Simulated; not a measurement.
# La2S2O2Ag2, r2SCAN: a self-consistent calculation at fixed positions

Program: an electronic-structure code (development build), plane waves with its own PAW datasets. The cell is disordered. It was generated, and needn't be a real material.

## Input

Lengths are in Å, energies in eV and positions fractional. Keys for the starting density, mixing and convergence are left out.

```yaml
crystal:
  lattice:
    - [4.89594, -0.815207, -0.112482]
    - [-0.446491, 5.719263, -0.019029]
    - [0.426915, -1.073109, 5.601854]
  atoms:
    - { symbol: La, position: [0.289637, 0.172517, 0.430166] }
    - { symbol: La, position: [0.778617, 0.285201, 0.866471] }
    - { symbol: S, position: [0.53005, 0.620379, 0.2017] }
    - { symbol: S, position: [0.777755, 0.778593, 0.756788] }
    - { symbol: O, position: [0.71955, 0.974622, 0.303923] }
    - { symbol: O, position: [0.184044, 0.731064, 0.179707] }
    - { symbol: Ag, position: [0.884993, 0.495063, 0.398115] }
    - { symbol: Ag, position: [0.276973, 0.758601, 0.716415] }
kpoints:
  mp_grid: { grid: [4, 4, 3], shift: [0.5, 0.0, 0.0] }
magnetization:
  spin_polarized: false
scf:
  occupations: { method: fermi_dirac, width: 0.0407 }
  lower_state_search: "off"
hamiltonian:
  pseudopotentials: { kind: paw }
  xc: r2scan
basis:
  ecutwfc: 500
```

## Result

- Free energy: -30685.7897 eV per cell, -3835.7237 eV per atom (its zero depends on the PAW datasets)
- Energy extrapolated to zero smearing: -30685.7791 eV per cell
- Valence electrons: 84
- k-points at the start of the run: 24
- Spin: not polarised

Electrons near each atom are the smooth valence density's integral over a sphere (radii in Å: La 1.40, S 1.32, O 0.95, Ag 1.40). The spheres may overlap, only waves up to 11 Å⁻¹ are summed, and the values aren't ionic charges.

| Atom | Electrons |
|---|---|
| La 1 | 8.16 |
| La 2 | 8.22 |
| S 3 | 5.37 |
| S 4 | 5.45 |
| O 5 | 5.48 |
| O 6 | 5.53 |
| Ag 7 | 18.33 |
| Ag 8 | 18.11 |

Long-wave Fourier components of the smooth valence density, as its integral over the cell times exp(-iG·r), in electrons:

| h k l | d, Å | Re | Im |
|---|---|---|---|
| 0 0 1 | 5.605 | -16.6 | -1.22 |
| 0 1 0 | 5.475 | -11.5 | 16.0 |
| 1 0 0 | 4.816 | 6.51 | 0.57 |
| 0 1 -1 | 4.331 | 14.8 | -5.78 |
| 1 -1 0 | 4.114 | -26.1 | -6.51 |
| 1 0 1 | 3.721 | 4.91 | -4.23 |
| 1 -1 1 | 3.620 | 0.57 | 0.44 |
| 0 1 1 | 3.602 | -2.82 | 7.10 |
| 1 0 -1 | 3.588 | -17.0 | 4.78 |
| 1 1 0 | 3.264 | 4.54 | -9.39 |
| 1 -1 -1 | 3.079 | 7.26 | 13.2 |
| 1 1 -1 | 2.929 | 11.2 | -9.20 |
| 0 0 2 | 2.802 | -15.5 | 11.2 |
| 0 2 0 | 2.738 | -6.54 | -0.11 |

This state isn't known to be the ground state.
